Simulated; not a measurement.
# SeLa, PBE: a self-consistent calculation at fixed positions

Program: an electronic-structure code (development build), plane waves with its own PAW datasets. The cell is a known structure type with other elements put in, at an estimated volume. It was generated, and needn't be a real material.

## Input

Lengths are in Å, energies in eV and positions fractional. Keys for the starting density, mixing and convergence are left out.

```yaml
crystal:
  lattice:
    - [0.0, 3.01724, 3.01724]
    - [3.01724, 0.0, 3.01724]
    - [3.01724, 3.01724, 0.0]
  atoms:
    - { symbol: Se, position: [0.5, 0.5, 0.5] }
    - { symbol: La, position: [0.0, 0.0, 0.0] }
kpoints:
  mp_grid: { grid: [5, 5, 5], shift: [0.0, 0.0, 0.0] }
magnetization:
  spin_polarized: false
scf:
  occupations: { method: fermi_dirac }
  lower_state_search: "off"
hamiltonian:
  pseudopotentials: { kind: paw }
  xc: pbe
basis:
  ecutwfc: 420
```

## Result

- Free energy: -11723.1772 eV per cell, -5861.5886 eV per atom (its zero depends on the PAW datasets)
- Energy extrapolated to zero smearing: -11723.1573 eV per cell
- Valence electrons: 27
- k-points at the start of the run: 10
- Spin: not polarised

Electrons near each atom are the smooth valence density's integral over a sphere (radii in Å: Se 1.40, La 1.40). The spheres may overlap, only waves up to 11 Å⁻¹ are summed, and the values aren't ionic charges.

| Atom | Electrons |
|---|---|
| Se 1 | 15.20 |
| La 2 | 8.25 |

Long-wave Fourier components of the smooth valence density, as its integral over the cell times exp(-iG·r), in electrons:

| h k l | d, Å | Re | Im |
|---|---|---|---|
| 0 1 0 | 3.484 | -6.91 | 0.00 |
| 1 0 0 | 3.484 | -6.91 | 0.00 |
| 0 0 1 | 3.484 | -6.91 | 0.00 |
| 1 1 1 | 3.484 | -6.91 | 0.00 |
| 0 1 1 | 3.017 | 15.0 | 0.00 |
| 1 0 1 | 3.017 | 15.0 | 0.00 |
| 1 1 0 | 3.017 | 15.0 | 0.00 |
| 1 -1 0 | 2.134 | 10.1 | 0.00 |
| 0 1 -1 | 2.134 | 10.1 | 0.00 |
| 1 0 -1 | 2.134 | 10.1 | 0.00 |
| 1 2 1 | 2.134 | 10.1 | 0.00 |
| 2 1 1 | 2.134 | 10.1 | 0.00 |
| 1 1 2 | 2.134 | 10.1 | 0.00 |
| 0 2 1 | 1.819 | -6.06 | 0.00 |

This state isn't known to be the ground state.
